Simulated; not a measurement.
# Ca16O15, r2SCAN: a self-consistent calculation at fixed positions

Program: an electronic-structure code (development build), plane waves with its own PAW datasets. The cell is a crystal's, with a point defect. It was generated, and needn't be a real material.

## Input

Lengths are in Å, energies in eV and positions fractional. Keys for the starting density, mixing and convergence are left out.

```yaml
crystal:
  lattice:
    - [-4.85493251, 4.85493251, 4.85493251]
    - [4.85493251, -4.85493251, 4.85493251]
    - [4.85493251, 4.85493251, -4.85493251]
  atoms:
    - { symbol: Ca, position: [0.000916277, 0.000916277, 0.0], spin: 0.1667 }
    - { symbol: Ca, position: [0.000916277, 0.25, 0.750916277], spin: 0.1667 }
    - { symbol: Ca, position: [0.0, 0.5, 0.5] }
    - { symbol: Ca, position: [0.0, 0.75, 0.25] }
    - { symbol: Ca, position: [0.25, 0.000916277, 0.750916277], spin: 0.1667 }
    - { symbol: Ca, position: [0.25, 0.25, 0.5] }
    - { symbol: Ca, position: [0.25, 0.499083723, 0.249083723], spin: 0.1667 }
    - { symbol: Ca, position: [0.25, 0.75, 0.0] }
    - { symbol: Ca, position: [0.5, 0.0, 0.5] }
    - { symbol: Ca, position: [0.499083723, 0.25, 0.249083723], spin: 0.1667 }
    - { symbol: Ca, position: [0.499083723, 0.499083723, 0.0], spin: 0.1667 }
    - { symbol: Ca, position: [0.5, 0.75, 0.75] }
    - { symbol: Ca, position: [0.75, 0.0, 0.25] }
    - { symbol: Ca, position: [0.75, 0.25, 0.0] }
    - { symbol: Ca, position: [0.75, 0.5, 0.75] }
    - { symbol: Ca, position: [0.75, 0.75, 0.5] }
    - { symbol: O, position: [0.5, 0.5, 0.5] }
    - { symbol: O, position: [0.5, 0.75, 0.25] }
    - { symbol: O, position: [0.5, 0.0, 0.0] }
    - { symbol: O, position: [0.5, 0.25, 0.75] }
    - { symbol: O, position: [0.75, 0.5, 0.25] }
    - { symbol: O, position: [0.75, 0.75, 0.0] }
    - { symbol: O, position: [0.75, 0.0, 0.75] }
    - { symbol: O, position: [0.75, 0.25, 0.5] }
    - { symbol: O, position: [0.0, 0.5, 0.0] }
    - { symbol: O, position: [0.0, 0.75, 0.75] }
    - { symbol: O, position: [0.0, 0.0, 0.5] }
    - { symbol: O, position: [0.0, 0.25, 0.25] }
    - { symbol: O, position: [0.25, 0.5, 0.75] }
    - { symbol: O, position: [0.25, 0.75, 0.5] }
    - { symbol: O, position: [0.25, 0.0, 0.25] }
kpoints:
  mp_grid: { grid: [3, 3, 3], shift: [0.0, 0.0, 0.0] }
magnetization:
  spin_polarized: true
scf:
  occupations: { method: fermi_dirac, width: 0.0332 }
hamiltonian:
  pseudopotentials: { kind: paw }
  xc: r2scan
basis:
  ecutwfc: 500
total_charge: 1
```

## Result

- Free energy: -37741.7132 eV per cell, -1217.4746 eV per atom (its zero depends on the PAW datasets)
- Energy extrapolated to zero smearing: -37741.7132 eV per cell
- Valence electrons: 249
- k-points at the start of the run: 4
- Spin: collinear

Electrons near each atom are the smooth valence density's integral over a sphere (radii in Å: Ca 1.40, O 0.95). The spheres may overlap, only waves up to 11 Å⁻¹ are summed, and the values aren't ionic charges. The spin moments are the program's own, from other spheres that don't overlap.

| Atom | Electrons | Spin moment, μB |
|---|---|---|
| Ca 1 | 8.55 | 0.02 |
| Ca 2 | 8.55 | 0.02 |
| Ca 3 | 8.57 | 0.00 |
| Ca 4 | 8.57 | 0.00 |
| Ca 5 | 8.55 | 0.02 |
| Ca 6 | 8.58 | 0.00 |
| Ca 7 | 8.55 | 0.02 |
| Ca 8 | 8.58 | 0.00 |
| Ca 9 | 8.57 | 0.00 |
| Ca 10 | 8.55 | 0.02 |
| Ca 11 | 8.55 | 0.02 |
| Ca 12 | 8.57 | 0.00 |
| Ca 13 | 8.57 | 0.00 |
| Ca 14 | 8.58 | 0.00 |
| Ca 15 | 8.57 | 0.00 |
| Ca 16 | 8.58 | 0.00 |
| O 17 | 5.67 | 0.01 |
| O 18 | 5.67 | 0.01 |
| O 19 | 5.67 | 0.01 |
| O 20 | 5.67 | 0.01 |
| O 21 | 5.67 | 0.01 |
| O 22 | 5.67 | 0.01 |
| O 23 | 5.67 | 0.01 |
| O 24 | 5.67 | 0.01 |
| O 25 | 5.67 | 0.01 |
| O 26 | 5.67 | 0.01 |
| O 27 | 5.67 | 0.01 |
| O 28 | 5.67 | 0.01 |
| O 29 | 5.67 | 0.01 |
| O 30 | 5.67 | 0.01 |
| O 31 | 5.67 | 0.01 |

Long-wave Fourier components of the smooth valence density, as its integral over the cell times exp(-iG·r), in electrons:

| h k l | d, Å | Re | Im |
|---|---|---|---|
| 0 0 1 | 6.866 | -5.74 | 0.00 |
| 0 1 0 | 6.866 | 0.00 | 5.74 |
| 0 1 -1 | 6.866 | 0.00 | 5.74 |
| 1 0 0 | 6.866 | 0.00 | 5.74 |
| 1 0 -1 | 6.866 | 0.00 | 5.74 |
| 1 -1 0 | 6.866 | -5.74 | 0.00 |
| 1 1 -1 | 4.855 | 5.69 | 0.00 |
| 1 -1 1 | 4.855 | -5.69 | 0.00 |
| 1 -1 -1 | 4.855 | -5.69 | 0.00 |
| 0 1 1 | 3.964 | 0.00 | 5.14 |
| 0 1 -2 | 3.964 | 0.00 | 5.14 |
| 1 0 1 | 3.964 | 0.00 | 5.14 |
| 1 0 -2 | 3.964 | 0.00 | 5.14 |
| 1 -2 0 | 3.964 | 0.00 | -5.14 |

This state isn't known to be the ground state.
